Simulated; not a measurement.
# O4Br2Cd2Bi2, a composed functional: a self-consistent calculation at fixed positions

Program: an electronic-structure code (development build), plane waves with its own PAW datasets. The cell is a known structure type with other elements put in, at an estimated volume. It was generated, and needn't be a real material.

## Input

Lengths are in Å, energies in eV and positions fractional. Keys for the starting density, mixing and convergence are left out.

```yaml
crystal:
  lattice:
    - [7.819467, 0.0, 0.0]
    - [0.0, 4.266091, 0.0]
    - [-1.248036, 0.0, 6.11841]
  atoms:
    - { symbol: O, position: [0.864, 0.25, 0.513] }
    - { symbol: O, position: [0.136, 0.75, 0.487] }
    - { symbol: O, position: [0.4, 0.25, 0.555] }
    - { symbol: O, position: [0.6, 0.75, 0.445] }
    - { symbol: Br, position: [0.8182, 0.75, 0.036] }
    - { symbol: Br, position: [0.1818, 0.25, 0.964] }
    - { symbol: Cd, position: [0.9092, 0.75, 0.6637] }
    - { symbol: Cd, position: [0.0908, 0.25, 0.3363] }
    - { symbol: Bi, position: [0.5954, 0.25, 0.3101] }
    - { symbol: Bi, position: [0.4046, 0.75, 0.6899] }
kpoints:
  mp_grid: { grid: [3, 4, 3], shift: [0.5, 0.5, 0.0] }
magnetization:
  spin_polarized: false
scf:
  occupations: { method: fermi_dirac, width: 0.0178 }
  lower_state_search: "off"
hamiltonian:
  pseudopotentials: { kind: paw }
  xc: { exchange: r2scan, correlation: pbesol }
basis:
  ecutwfc: 500
```

## Result

- Free energy: -49285.8092 eV per cell, -4928.5809 eV per atom (its zero depends on the PAW datasets)
- Energy extrapolated to zero smearing: -49285.8092 eV per cell
- Valence electrons: 108
- k-points at the start of the run: 10
- Spin: not polarised

Electrons near each atom are the smooth valence density's integral over a sphere (radii in Å: O 0.95, Br 1.40, Cd 1.40, Bi 1.40). The spheres may overlap, only waves up to 11 Å⁻¹ are summed, and the values aren't ionic charges.

| Atom | Electrons |
|---|---|
| O 1 | 5.64 |
| O 2 | 5.64 |
| O 3 | 5.66 |
| O 4 | 5.66 |
| Br 5 | 6.16 |
| Br 6 | 6.16 |
| Cd 7 | 18.60 |
| Cd 8 | 18.60 |
| Bi 9 | 12.59 |
| Bi 10 | 12.59 |

Long-wave Fourier components of the smooth valence density, as the integral over the cell of the density times exp(-iG·r), in electrons:

| h k l | d, Å | Re | Im |
|---|---|---|---|
| 1 0 0 | 7.662 | 12.9 | 0.00 |
| 0 0 1 | 6.118 | -38.4 | 0.00 |
| 1 0 -1 | 5.328 | -2.35 | 0.00 |
| 1 0 1 | 4.374 | -3.42 | 0.00 |
| 2 0 0 | 3.831 | 16.1 | 0.00 |
| 1 1 0 | 3.727 | -11.3 | 0.00 |
| 1 -1 0 | 3.727 | 11.3 | 0.00 |
| 2 0 -1 | 3.585 | 26.6 | 0.00 |
| 0 1 1 | 3.499 | -36.2 | 0.00 |
| 0 1 -1 | 3.499 | 36.2 | 0.00 |
| 1 1 -1 | 3.330 | 5.21 | 0.00 |
| 1 -1 -1 | 3.330 | -5.21 | 0.00 |
| 1 0 -2 | 3.059 | -5.50 | 0.00 |
| 0 0 2 | 3.059 | -2.92 | 0.00 |

This state isn't known to be the ground state.
